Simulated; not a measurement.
# Ca4Ga4Pt4, LDA: a self-consistent calculation at fixed positions

Program: an electronic-structure code (development build), plane waves with its own PAW datasets. The cell is strained, with displaced atoms. It was generated, and needn't be a real material.

## Input

Lengths are in Å, energies in eV and positions fractional. Keys for the starting density, mixing and convergence are left out.

```yaml
crystal:
  lattice:
    - [7.25484, 0.066407, -0.002835]
    - [0.04094, 4.473166, 0.057947]
    - [-0.002997, 0.09937, 7.683753]
  atoms:
    - { symbol: Ca, position: [0.003337, 0.241263, 0.692986] }
    - { symbol: Ca, position: [0.49001, 0.750775, 0.185786] }
    - { symbol: Ca, position: [0.505676, 0.253935, 0.810238] }
    - { symbol: Ca, position: [0.980772, 0.725151, 0.311682] }
    - { symbol: Ga, position: [0.165642, 0.250865, 0.072335] }
    - { symbol: Ga, position: [0.330356, 0.766619, 0.581689] }
    - { symbol: Ga, position: [0.669785, 0.245447, 0.426982] }
    - { symbol: Ga, position: [0.845227, 0.743276, 0.91455] }
    - { symbol: Pt, position: [0.29595, 0.242518, 0.406731] }
    - { symbol: Pt, position: [0.206054, 0.752137, 0.911951] }
    - { symbol: Pt, position: [0.796296, 0.25392, 0.093794] }
    - { symbol: Pt, position: [0.693923, 0.748057, 0.604873] }
kpoints:
  mp_grid: { grid: [3, 4, 3], shift: [0.5, 0.0, 0.5] }
magnetization:
  spin_polarized: false
scf:
  occupations: { method: cold, width: 0.0109 }
  lower_state_search: "off"
hamiltonian:
  pseudopotentials: { kind: paw }
  xc: lda
basis:
  ecutwfc: 420
```

## Result

- Free energy: -70908.8336 eV per cell, -5909.0695 eV per atom (its zero depends on the PAW datasets)
- Energy extrapolated to zero smearing: -70908.8333 eV per cell
- Valence electrons: 164
- k-points at the start of the run: 19
- Spin: not polarised

Electrons near each atom are the smooth valence density's integral over a sphere (radii in Å: Ca 1.40, Ga 1.40, Pt 1.40). The spheres may overlap, only waves up to 11 Å⁻¹ are summed, and the values aren't ionic charges.

| Atom | Electrons |
|---|---|
| Ca 1 | 8.51 |
| Ca 2 | 8.49 |
| Ca 3 | 8.53 |
| Ca 4 | 8.48 |
| Ga 5 | 12.12 |
| Ga 6 | 12.11 |
| Ga 7 | 12.07 |
| Ga 8 | 12.13 |
| Pt 9 | 16.97 |
| Pt 10 | 17.05 |
| Pt 11 | 16.98 |
| Pt 12 | 17.02 |

Long-wave Fourier components of the smooth valence density, as the integral over the cell of the density times exp(-iG·r), in electrons:

| h k l | d, Å | Re | Im |
|---|---|---|---|
| 0 0 1 | 7.682 | 1.15 | 2.13 |
| 1 0 0 | 7.254 | 0.02 | -0.19 |
| 1 0 -1 | 5.277 | 24.0 | -0.33 |
| 1 0 1 | 5.271 | 22.9 | -1.40 |
| 0 1 0 | 4.471 | 0.37 | -0.16 |
| 0 1 1 | 3.909 | -26.0 | 1.90 |
| 0 0 2 | 3.841 | 22.5 | -0.66 |
| 1 1 0 | 3.838 | -0.99 | -2.87 |
| 0 1 -1 | 3.822 | 22.0 | -0.45 |
| 1 -1 0 | 3.776 | -2.23 | -1.87 |
| 2 0 0 | 3.627 | -35.3 | 1.24 |
| 1 1 1 | 3.463 | 10.9 | 1.58 |
| 1 -1 -1 | 3.419 | -8.99 | -1.50 |
| 1 1 -1 | 3.404 | 9.60 | 0.00 |

This state isn't known to be the ground state.
